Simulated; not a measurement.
# O3LaV, a composed functional: a self-consistent calculation at fixed positions

Program: an electronic-structure code (development build), plane waves with its own PAW datasets. The cell is strained, with displaced atoms. It was generated, and needn't be a real material.

## Input

Lengths are in Å, energies in eV and positions fractional. Keys for the starting density, mixing and convergence are left out.

```yaml
crystal:
  lattice:
    - [3.896595, 0.01131, 0.01394]
    - [0.01131, 3.910888, -0.004963]
    - [0.01394, -0.004963, 3.884198]
  atoms:
    - { symbol: O, position: [0.504328, 0.485343, 0.991504] }
    - { symbol: O, position: [0.006735, 0.515993, 0.508193] }
    - { symbol: O, position: [0.509771, 0.990931, 0.485235] }
    - { symbol: La, position: [0.998822, 0.006997, 0.994648] }
    - { symbol: V, position: [0.510655, 0.496018, 0.514168] }
kpoints:
  mp_grid: { grid: [5, 5, 5], shift: [0.5, 0.5, 0.0] }
magnetization:
  spin_polarized: false
scf:
  occupations: { method: fermi_dirac, width: 0.0109 }
  lower_state_search: "off"
hamiltonian:
  pseudopotentials: { kind: paw }
  xc: { exchange: { rpbe: 0.48, rpw86: 0.52 }, correlation: vwn5 }
basis:
  ecutwfc: 420
```

## Result

- Free energy: -11044.4083 eV per cell, -2208.8817 eV per atom (its zero depends on the PAW datasets)
- Energy extrapolated to zero smearing: -11044.4068 eV per cell
- Valence electrons: 42
- k-points at the start of the run: 63
- Spin: not polarised

Electrons near each atom are the smooth valence density's integral over a sphere (radii in Å: O 0.95, La 1.40, V 1.40). The spheres may overlap, only waves up to 11 Å⁻¹ are summed, and the values aren't ionic charges.

| Atom | Electrons |
|---|---|
| O 1 | 5.81 |
| O 2 | 5.80 |
| O 3 | 5.79 |
| La 4 | 8.16 |
| V 5 | 13.42 |

Long-wave Fourier components of the smooth valence density, as the integral over the cell of the density times exp(-iG·r), in electrons:

| h k l | d, Å | Re | Im |
|---|---|---|---|
| 0 1 0 | 3.911 | -9.05 | -0.17 |
| 1 0 0 | 3.897 | -9.06 | 0.94 |
| 0 0 1 | 3.884 | -9.05 | 1.12 |
| 1 1 0 | 2.768 | 7.06 | 0.46 |
| 1 0 1 | 2.761 | 6.93 | -0.65 |
| 0 1 -1 | 2.759 | 6.94 | 0.40 |
| 0 1 1 | 2.752 | 7.01 | -2.47 |
| 1 -1 0 | 2.752 | 6.94 | -0.80 |
| 1 0 -1 | 2.741 | 6.90 | -0.27 |
| 1 1 1 | 2.258 | 6.39 | 0.91 |
| 1 -1 1 | 2.253 | 6.50 | 1.07 |
| 1 1 -1 | 2.251 | 6.37 | -1.10 |
| 1 -1 -1 | 2.238 | 6.18 | -0.92 |
| 0 2 0 | 1.955 | 15.7 | 0.46 |

This state isn't known to be the ground state.
